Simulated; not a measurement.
# WCuS4, LDA: a self-consistent calculation at fixed positions

Program: an electronic-structure code (development build), plane waves with its own PAW datasets. The cell is a crystal's, with a point defect. It was generated, and needn't be a real material.

## Input

Lengths are in Å, energies in eV and positions fractional. Keys for the starting density, mixing and convergence are left out.

```yaml
crystal:
  lattice:
    - [0.005151, 5.373048, 0.020868]
    - [5.495623, 0.005151, 0.001526]
    - [2.748976, 2.669802, -5.073056]
  atoms:
    - { symbol: W, position: [0.966167, 0.942007, 0.035261], spin: 1, spin_axis: [0.08239, 0.43676, 0.8958] }
    - { symbol: Cu, position: [0.513461, 0.048022, 0.959162], spin: 1, spin_axis: [-0.45161, -0.54962, 0.70283] }
    - { symbol: S, position: [0.320058, 0.318325, 0.815761] }
    - { symbol: S, position: [0.640753, 0.123599, 0.250109] }
    - { symbol: S, position: [0.813519, 0.819854, 0.81983] }
    - { symbol: S, position: [0.115902, 0.602474, 0.265933] }
kpoints:
  mp_grid: { grid: [4, 4, 4], shift: [0.5, 0.0, 0.5] }
magnetization:
  noncollinear: true
  spin_orbit: false
scf:
  occupations: { method: gaussian, width: 0.1508 }
hamiltonian:
  pseudopotentials: { kind: paw }
  xc: lda
total_charge: -1
basis:
  ecutwfc: 420
```

## Result

- Free energy: -20159.3185 eV per cell, -3359.8864 eV per atom (its zero depends on the PAW datasets)
- Energy extrapolated to zero smearing: -20159.3185 eV per cell
- Valence electrons: 58
- k-points at the start of the run: 32
- Spin: spinor wavefunctions, with every site's spin moment under 0.01 μB

Electrons near each atom are the smooth valence density's integral over a sphere (radii in Å: W 1.40, Cu 1.40, S 1.32). The spheres may overlap, only waves up to 11 Å⁻¹ are summed, and the values aren't ionic charges.

| Atom | Electrons |
|---|---|
| W 1 | 12.93 |
| Cu 2 | 19.36 |
| S 3 | 5.76 |
| S 4 | 5.37 |
| S 5 | 5.56 |
| S 6 | 5.38 |

Long-wave Fourier components of the smooth valence density, as its integral over the cell times exp(-iG·r), in electrons:

| h k l | d, Å | Re | Im |
|---|---|---|---|
| 0 0 1 | 5.084 | 30.4 | 1.15 |
| 0 1 0 | 4.836 | 25.7 | -1.75 |
| 0 1 1 | 4.834 | 27.4 | 0.91 |
| 1 0 0 | 4.766 | -6.18 | 4.17 |
| 1 0 1 | 4.736 | -5.98 | -3.24 |
| 1 1 1 | 3.845 | -7.01 | 3.20 |
| 1 -1 0 | 3.838 | -6.53 | -4.03 |
| 1 1 0 | 3.076 | -11.2 | 19.1 |
| 1 -1 -1 | 3.071 | -5.17 | -9.24 |
| 1 1 2 | 3.058 | -8.16 | -11.6 |
| 1 -1 1 | 3.056 | -3.19 | 0.91 |
| 0 1 -1 | 2.886 | 18.2 | -4.10 |
| 0 1 2 | 2.884 | 20.6 | 2.55 |
| 1 0 -1 | 2.877 | -7.54 | 8.34 |

This state isn't known to be the ground state.
